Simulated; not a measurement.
# Ta5Al, a composed functional: a self-consistent calculation at fixed positions

Program: an electronic-structure code (development build), plane waves with its own PAW datasets. The cell is a known structure type with other elements put in, at an estimated volume. It was generated, and needn't be a real material.

## Input

Lengths are in Å, energies in eV and positions fractional. Keys for the starting density, mixing and convergence are left out.

```yaml
crystal:
  lattice:
    - [5.202881, 0.0, 0.0]
    - [-2.601441, 4.505827, 0.0]
    - [0.0, 0.0, 4.270179]
  atoms:
    - { symbol: Ta, position: [0.5, 0.0, 0.5] }
    - { symbol: Ta, position: [0.5, 0.5, 0.5] }
    - { symbol: Ta, position: [0.0, 0.5, 0.5] }
    - { symbol: Al, position: [0.0, 0.0, 0.0] }
    - { symbol: Ta, position: [0.3333, 0.6667, 0.0] }
    - { symbol: Ta, position: [0.6666, 0.3333, 0.0] }
kpoints:
  mp_grid: { grid: [4, 4, 4], shift: [0.0, 0.0, 0.0] }
magnetization:
  spin_polarized: false
scf:
  occupations: { method: fermi_dirac }
  lower_state_search: "off"
hamiltonian:
  pseudopotentials: { kind: paw }
  xc: { exchange: r2scan, correlation: pbesol }
basis:
  ecutwfc: 500
```

## Result

- Free energy: -50318.3836 eV per cell, -8386.3973 eV per atom (its zero depends on the PAW datasets)
- Energy extrapolated to zero smearing: -50318.2772 eV per cell
- Valence electrons: 68
- k-points at the start of the run: 21
- Spin: not polarised

Electrons near each atom are the smooth valence density's integral over a sphere (radii in Å: Ta 1.40, Al 1.40). The spheres may overlap, only waves up to 11 Å⁻¹ are summed, and the values aren't ionic charges.

| Atom | Electrons |
|---|---|
| Ta 1 | 12.06 |
| Ta 2 | 12.06 |
| Ta 3 | 12.06 |
| Al 4 | 1.92 |
| Ta 5 | 11.91 |
| Ta 6 | 11.91 |

Long-wave Fourier components of the smooth valence density, as its integral over the cell times exp(-iG·r), in electrons:

| h k l | d, Å | Re | Im |
|---|---|---|---|
| 1 -1 0 | 4.506 | -17.6 | 0.00 |
| 1 0 0 | 4.506 | -17.6 | 0.00 |
| 0 1 0 | 4.506 | -17.6 | 0.00 |
| 0 0 1 | 4.270 | -7.80 | 0.00 |
| 1 -1 1 | 3.099 | 0.63 | 0.00 |
| 1 -1 -1 | 3.099 | 0.63 | 0.00 |
| 1 0 1 | 3.099 | 0.63 | 0.00 |
| 1 0 -1 | 3.099 | 0.63 | 0.00 |
| 0 1 1 | 3.099 | 0.64 | 0.00 |
| 0 1 -1 | 3.099 | 0.64 | 0.00 |
| 2 -1 0 | 2.601 | 5.87 | 0.01 |
| 1 -2 0 | 2.601 | 5.87 | 0.00 |
| 1 1 0 | 2.601 | 5.87 | 0.00 |
| 2 -2 0 | 2.253 | 8.67 | 0.00 |

This state isn't known to be the ground state.
